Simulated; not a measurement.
# La2GeMgO6, PBE: a self-consistent calculation at fixed positions

Program: an electronic-structure code (development build), plane waves with its own PAW datasets. The cell matches entry 7117794 of the Crystallography Open Database, at 0.994 times its volume per atom.

## Input

Lengths are in Å, energies in eV and positions fractional. Keys for the starting density, mixing and convergence are left out.

```yaml
crystal:
  lattice:
    - [2.750581, 1.588047, 4.434032]
    - [-2.750581, 1.588047, 4.434032]
    - [0.0, -3.176094, 4.434032]
  atoms:
    - { symbol: La, position: [0.752, 0.752, 0.752] }
    - { symbol: Ge, position: [0.503, 0.503, 0.503] }
    - { symbol: Mg, position: [0.0, 0.0, 0.0] }
    - { symbol: O, position: [0.69, 0.255, 0.789] }
    - { symbol: O, position: [0.789, 0.69, 0.255] }
    - { symbol: O, position: [0.255, 0.789, 0.69] }
    - { symbol: O, position: [0.208, 0.324, 0.735] }
    - { symbol: O, position: [0.735, 0.208, 0.324] }
    - { symbol: O, position: [0.324, 0.735, 0.208] }
    - { symbol: La, position: [0.248, 0.248, 0.248] }
kpoints:
  mp_grid: { grid: [4, 4, 4], shift: [0.5, 0.5, 0.5] }
magnetization:
  spin_polarized: false
scf:
  occupations: { method: fermi_dirac }
  lower_state_search: "off"
hamiltonian:
  pseudopotentials: { kind: paw }
  xc: pbe
basis:
  ecutwfc: 420
```

## Result

- Free energy: -22136.5780 eV per cell, -2213.6578 eV per atom (its zero depends on the PAW datasets)
- Energy extrapolated to zero smearing: -22136.5780 eV per cell
- Valence electrons: 82
- k-points at the start of the run: 12
- Spin: not polarised

Electrons near each atom are the smooth valence density's integral over a sphere (radii in Å: La 1.40, Ge 1.40, Mg 1.40, O 0.95). The spheres may overlap, only waves up to 11 Å⁻¹ are summed, and the values aren't ionic charges.

| Atom | Electrons |
|---|---|
| La 1 | 8.19 |
| Ge 2 | 15.07 |
| Mg 3 | 9.87 |
| O 4 | 5.78 |
| O 5 | 5.78 |
| O 6 | 5.78 |
| O 7 | 5.77 |
| O 8 | 5.77 |
| O 9 | 5.77 |
| La 10 | 8.16 |

Long-wave Fourier components of the smooth valence density, as its integral over the cell times exp(-iG·r), in electrons:

| h k l | d, Å | Re | Im |
|---|---|---|---|
| 0 1 0 | 4.485 | -5.27 | 0.42 |
| 1 0 0 | 4.485 | -5.27 | 0.42 |
| 0 0 1 | 4.485 | -5.27 | 0.42 |
| 1 1 1 | 4.434 | -6.88 | 0.62 |
| 0 1 1 | 3.873 | 16.4 | 0.23 |
| 1 0 1 | 3.873 | 16.4 | 0.23 |
| 1 1 0 | 3.873 | 16.4 | 0.23 |
| 1 -1 0 | 2.751 | 13.5 | 0.74 |
| 0 1 -1 | 2.751 | 13.5 | 0.74 |
| 1 0 -1 | 2.751 | 13.5 | -0.74 |
| 2 1 1 | 2.727 | 15.3 | -0.14 |
| 1 2 1 | 2.727 | 15.3 | -0.14 |
| 1 1 2 | 2.727 | 15.3 | -0.14 |
| 1 -1 1 | 2.345 | -0.85 | -0.47 |

This state isn't known to be the ground state.
